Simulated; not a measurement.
# MoSrO3, a composed functional: a self-consistent calculation at fixed positions

Program: an electronic-structure code (development build), plane waves with its own PAW datasets. The cell is a slab in vacuum. It was generated, and needn't be a real material.

## Input

Lengths are in Å, energies in eV and positions fractional. Keys for the starting density, mixing and convergence are left out.

```yaml
crystal:
  lattice:
    - [4.171824, 0.0, 0.0]
    - [-0.011189, 4.147284, 0.0]
    - [0.0, 0.0, 16.687715]
  atoms:
    - { symbol: Mo, position: [0.452183, 0.524411, 0.193138] }
    - { symbol: Sr, position: [0.973885, 0.029994, 0.062846] }
    - { symbol: O, position: [0.539577, 0.049456, 0.200417] }
    - { symbol: O, position: [0.504074, 0.507429, 0.061709] }
    - { symbol: O, position: [0.006903, 0.488617, 0.179932] }
kpoints:
  mp_grid: { grid: [4, 4, 1], shift: [0.5, 0.5, 0.0] }
magnetization:
  spin_polarized: false
scf:
  occupations: { method: fermi_dirac, width: 0.1198 }
  lower_state_search: "off"
hamiltonian:
  pseudopotentials: { kind: paw }
  xc: { exchange: { slater: 0.86, pbe: 0.14 }, correlation: pbe }
basis:
  ecutwfc: 420
```

## Result

- Free energy: -9889.3954 eV per cell, -1977.8791 eV per atom (its zero depends on the PAW datasets)
- Energy extrapolated to zero smearing: -9889.3135 eV per cell
- Valence electrons: 42
- k-points at the start of the run: 8
- Spin: not polarised

Electrons near each atom are the smooth valence density's integral over a sphere (radii in Å: Mo 1.40, Sr 1.40, O 0.95). The spheres may overlap, only waves up to 11 Å⁻¹ are summed, and the values aren't ionic charges.

| Atom | Electrons |
|---|---|
| Mo 1 | 12.70 |
| Sr 2 | 7.91 |
| O 3 | 5.52 |
| O 4 | 5.44 |
| O 5 | 5.59 |

Long-wave Fourier components of the smooth valence density, as its integral over the cell times exp(-iG·r), in electrons:

| h k l | d, Å | Re | Im |
|---|---|---|---|
| 0 0 1 | 16.688 | 23.5 | -29.9 |
| 0 0 2 | 8.344 | -7.74 | -26.7 |
| 0 0 3 | 5.563 | -14.8 | -2.18 |
| 0 0 4 | 4.172 | 2.07 | 8.08 |
| 1 0 0 | 4.172 | -8.37 | -0.66 |
| 0 1 0 | 4.147 | -9.02 | -1.42 |
| 1 0 1 | 4.047 | -3.14 | 8.59 |
| 1 0 -1 | 4.047 | -0.76 | -7.96 |
| 0 1 1 | 4.025 | -4.29 | 7.42 |
| 0 1 -1 | 4.025 | -2.59 | -9.31 |
| 1 0 2 | 3.731 | 7.03 | 6.11 |
| 1 0 -2 | 3.731 | 8.02 | -2.31 |
| 0 1 2 | 3.714 | 5.35 | 6.38 |
| 0 1 -2 | 3.714 | 7.06 | -6.61 |

This state isn't known to be the ground state.
